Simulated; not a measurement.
# Eu2In4As4, PBE: a self-consistent calculation at fixed positions

Program: an electronic-structure code (development build), plane waves with its own PAW datasets. The cell matches entry 4306483 of the Crystallography Open Database, at 1.035 times its volume per atom.

## Input

Lengths are in Å, energies in eV and positions fractional. Keys for the starting density, mixing and convergence are left out.

```yaml
crystal:
  lattice:
    - [4.255528, 0.0, 0.0]
    - [-2.127764, 3.685396, 0.0]
    - [0.0, 0.0, 18.096741]
  atoms:
    - { symbol: Eu, position: [0.0, 0.0, 0.5] }
    - { symbol: Eu, position: [0.0, 0.0, 0.0] }
    - { symbol: In, position: [0.6667, 0.3333, 0.32729] }
    - { symbol: In, position: [0.3334, 0.6667, 0.82729] }
    - { symbol: In, position: [0.6667, 0.3333, 0.17271] }
    - { symbol: In, position: [0.3333, 0.6666, 0.67271] }
    - { symbol: As, position: [0.3333, 0.6667, 0.39253] }
    - { symbol: As, position: [0.6666, 0.3333, 0.89253] }
    - { symbol: As, position: [0.3333, 0.6667, 0.10747] }
    - { symbol: As, position: [0.6667, 0.3334, 0.60747] }
kpoints:
  mp_grid: { grid: [5, 5, 1], shift: [0.0, 0.0, 0.5] }
magnetization:
  spin_polarized: false
scf:
  occupations: { method: fermi_dirac }
  lower_state_search: "off"
hamiltonian:
  pseudopotentials: { kind: paw }
  xc: pbe
basis:
  ecutwfc: 420
```

## Result

- Free energy: -59341.3569 eV per cell, -5934.1357 eV per atom (its zero depends on the PAW datasets)
- Energy extrapolated to zero smearing: -59340.4454 eV per cell
- Valence electrons: 146
- k-points at the start of the run: 9
- Spin: not polarised

Electrons near each atom are the smooth valence density's integral over a sphere (radii in Å: Eu 1.40, In 1.40, As 1.40). The spheres may overlap, only waves up to 11 Å⁻¹ are summed, and the values aren't ionic charges.

| Atom | Electrons |
|---|---|
| Eu 1 | 14.73 |
| Eu 2 | 14.73 |
| In 3 | 11.46 |
| In 4 | 11.46 |
| In 5 | 11.46 |
| In 6 | 11.46 |
| As 7 | 14.11 |
| As 8 | 14.11 |
| As 9 | 14.11 |
| As 10 | 14.11 |

Long-wave Fourier components of the smooth valence density, as its integral over the cell times exp(-iG·r), in electrons:

| h k l | d, Å | Re | Im |
|---|---|---|---|
| 0 0 2 | 9.048 | 16.6 | 0.00 |
| 0 0 4 | 4.524 | -33.7 | 0.00 |
| 0 1 0 | 3.685 | -17.9 | 0.00 |
| 1 0 0 | 3.685 | -17.9 | 0.00 |
| 1 -1 0 | 3.685 | -18.0 | 0.00 |
| 1 0 1 | 3.611 | 2.26 | -0.01 |
| 1 0 -1 | 3.611 | -2.27 | 0.01 |
| 0 1 1 | 3.611 | -2.26 | -0.01 |
| 0 1 -1 | 3.611 | 2.27 | 0.01 |
| 1 -1 1 | 3.611 | -2.27 | 0.02 |
| 1 -1 -1 | 3.611 | 2.27 | -0.02 |
| 1 0 2 | 3.413 | 26.1 | -0.01 |
| 1 0 -2 | 3.413 | 26.1 | 0.01 |
| 0 1 2 | 3.413 | 26.1 | 0.01 |

This state isn't known to be the ground state.
